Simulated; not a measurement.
# Mg4Sn4Sr4, r2SCAN with spin-orbit coupling: a self-consistent calculation at fixed positions

Program: an electronic-structure code (development build), plane waves with its own PAW datasets. The cell matches entry 1523525 of the Crystallography Open Database, at 0.980 times its volume per atom.

## Input

Lengths are in Å, energies in eV and positions fractional. Keys for the starting density, mixing and convergence are left out.

```yaml
crystal:
  lattice:
    - [8.125725, 0.0, 0.0]
    - [0.0, 4.887355, 0.0]
    - [0.0, 0.0, 8.691943]
  atoms:
    - { symbol: Mg, position: [0.644, 0.25, 0.066] }
    - { symbol: Mg, position: [0.856, 0.75, 0.566] }
    - { symbol: Mg, position: [0.144, 0.25, 0.434] }
    - { symbol: Mg, position: [0.356, 0.75, 0.934] }
    - { symbol: Sn, position: [0.278, 0.25, 0.108] }
    - { symbol: Sn, position: [0.222, 0.75, 0.608] }
    - { symbol: Sn, position: [0.778, 0.25, 0.392] }
    - { symbol: Sn, position: [0.722, 0.75, 0.892] }
    - { symbol: Sr, position: [0.511, 0.25, 0.688] }
    - { symbol: Sr, position: [0.989, 0.75, 0.188] }
    - { symbol: Sr, position: [0.011, 0.25, 0.812] }
    - { symbol: Sr, position: [0.489, 0.75, 0.312] }
kpoints:
  mp_grid: { grid: [3, 4, 2], shift: [0.0, 0.5, 0.0] }
magnetization:
  noncollinear: true
  spin_orbit: true
scf:
  occupations: { method: methfessel_paxton, width: 0.0928 }
hamiltonian:
  pseudopotentials: { kind: paw_fr }
  xc: r2scan
basis:
  ecutwfc: 500
```

## Result

- Free energy: -46030.1344 eV per cell, -3835.8445 eV per atom (its zero depends on the PAW datasets)
- Energy extrapolated to zero smearing: -46030.1347 eV per cell
- Valence electrons: 136
- k-points at the start of the run: 8
- Spin: spinor wavefunctions, with every site's spin moment under 0.01 μB

Electrons near each atom are the smooth valence density's integral over a sphere (radii in Å: Mg 1.40, Sn 1.40, Sr 1.40). The spheres may overlap, only waves up to 11 Å⁻¹ are summed, and the values aren't ionic charges.

| Atom | Electrons |
|---|---|
| Mg 1 | 8.87 |
| Mg 2 | 8.87 |
| Mg 3 | 8.87 |
| Mg 4 | 8.87 |
| Sn 5 | 12.40 |
| Sn 6 | 12.40 |
| Sn 7 | 12.40 |
| Sn 8 | 12.40 |
| Sr 9 | 8.02 |
| Sr 10 | 8.02 |
| Sr 11 | 8.02 |
| Sr 12 | 8.02 |

Long-wave Fourier components of the smooth valence density, as its integral over the cell times exp(-iG·r), in electrons:

| h k l | d, Å | Re | Im |
|---|---|---|---|
| 1 0 1 | 5.936 | -14.8 | 0.00 |
| 1 0 -1 | 5.936 | -14.8 | 0.00 |
| 0 0 2 | 4.346 | 12.6 | 0.00 |
| 0 1 1 | 4.260 | -16.0 | 0.00 |
| 0 1 -1 | 4.260 | 16.0 | 0.00 |
| 2 0 0 | 4.063 | -21.7 | 0.00 |
| 1 0 2 | 3.832 | -19.0 | 0.00 |
| 1 0 -2 | 3.832 | 19.0 | 0.00 |
| 1 1 1 | 3.773 | -8.37 | 0.00 |
| 1 1 -1 | 3.773 | -8.37 | 0.00 |
| 1 -1 1 | 3.773 | 8.37 | 0.00 |
| 1 -1 -1 | 3.773 | 8.37 | 0.00 |
| 2 0 1 | 3.681 | -0.70 | 0.00 |
| 2 0 -1 | 3.681 | 0.70 | 0.00 |

This state isn't known to be the ground state.
